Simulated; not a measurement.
# S4Si2F, a composed functional: a self-consistent calculation at fixed positions

Program: an electronic-structure code (development build), plane waves with its own PAW datasets. The cell is a crystal's, with a point defect. It was generated, and needn't be a real material.

## Input

Lengths are in Å, energies in eV and positions fractional. Keys for the starting density, mixing and convergence are left out.

```yaml
crystal:
  lattice:
    - [0.050525, -0.013184, 5.770607]
    - [4.936287, -2.887888, 2.935341]
    - [4.906915, 2.924176, -2.848478]
  atoms:
    - { symbol: S, position: [0.216989, 0.904383, 0.359495] }
    - { symbol: S, position: [0.796947, 0.077175, 0.668018] }
    - { symbol: S, position: [0.322876, 0.31003, 0.921665] }
    - { symbol: S, position: [0.708144, 0.68095, 0.084046] }
    - { symbol: Si, position: [0.23681, 0.013076, 0.983724] }
    - { symbol: Si, position: [0.761677, 0.983815, 0.00705] }
    - { symbol: F, position: [0.865432, 0.852796, 0.42629] }
kpoints:
  mp_grid: { grid: [5, 4, 4], shift: [0.5, 0.5, 0.0] }
magnetization:
  spin_polarized: false
scf:
  occupations: { method: fermi_dirac }
  lower_state_search: "off"
hamiltonian:
  pseudopotentials: { kind: paw }
  xc: { exchange: r2scan, correlation: pbesol }
basis:
  ecutwfc: 500
```

## Result

- Free energy: -5728.5782 eV per cell, -818.3683 eV per atom (its zero depends on the PAW datasets)
- Energy extrapolated to zero smearing: -5728.5063 eV per cell
- Valence electrons: 39
- k-points at the start of the run: 40
- Spin: not polarised

Electrons near each atom are the smooth valence density's integral over a sphere (radii in Å: S 1.32, Si 1.40, F 0.96). The spheres may overlap, only waves up to 11 Å⁻¹ are summed, and the values aren't ionic charges.

| Atom | Electrons |
|---|---|
| S 1 | 5.18 |
| S 2 | 5.30 |
| S 3 | 5.45 |
| S 4 | 5.43 |
| Si 5 | 3.53 |
| Si 6 | 3.80 |
| F 7 | 6.65 |

Long-wave Fourier components of the smooth valence density, as its integral over the cell times exp(-iG·r), in electrons:

| h k l | d, Å | Re | Im |
|---|---|---|---|
| 1 1 0 | 5.016 | -1.47 | 6.88 |
| 0 0 1 | 5.012 | 1.55 | -2.53 |
| 0 1 0 | 4.980 | 12.5 | 5.57 |
| 1 0 -1 | 4.940 | -6.96 | -1.62 |
| 0 1 1 | 4.921 | 3.94 | -6.30 |
| 1 1 -1 | 4.100 | -2.77 | -5.67 |
| 1 0 0 | 4.081 | 3.57 | 4.78 |
| 1 1 1 | 3.169 | -7.47 | -3.57 |
| 1 2 0 | 3.161 | 5.36 | 2.57 |
| 1 0 -2 | 3.139 | -5.53 | -0.72 |
| 1 -1 -1 | 3.114 | 5.51 | 2.26 |
| 0 1 -1 | 2.899 | -10.9 | -3.15 |
| 2 1 -1 | 2.885 | 11.2 | -4.95 |
| 1 2 1 | 2.874 | 4.77 | 0.10 |

This state isn't known to be the ground state.
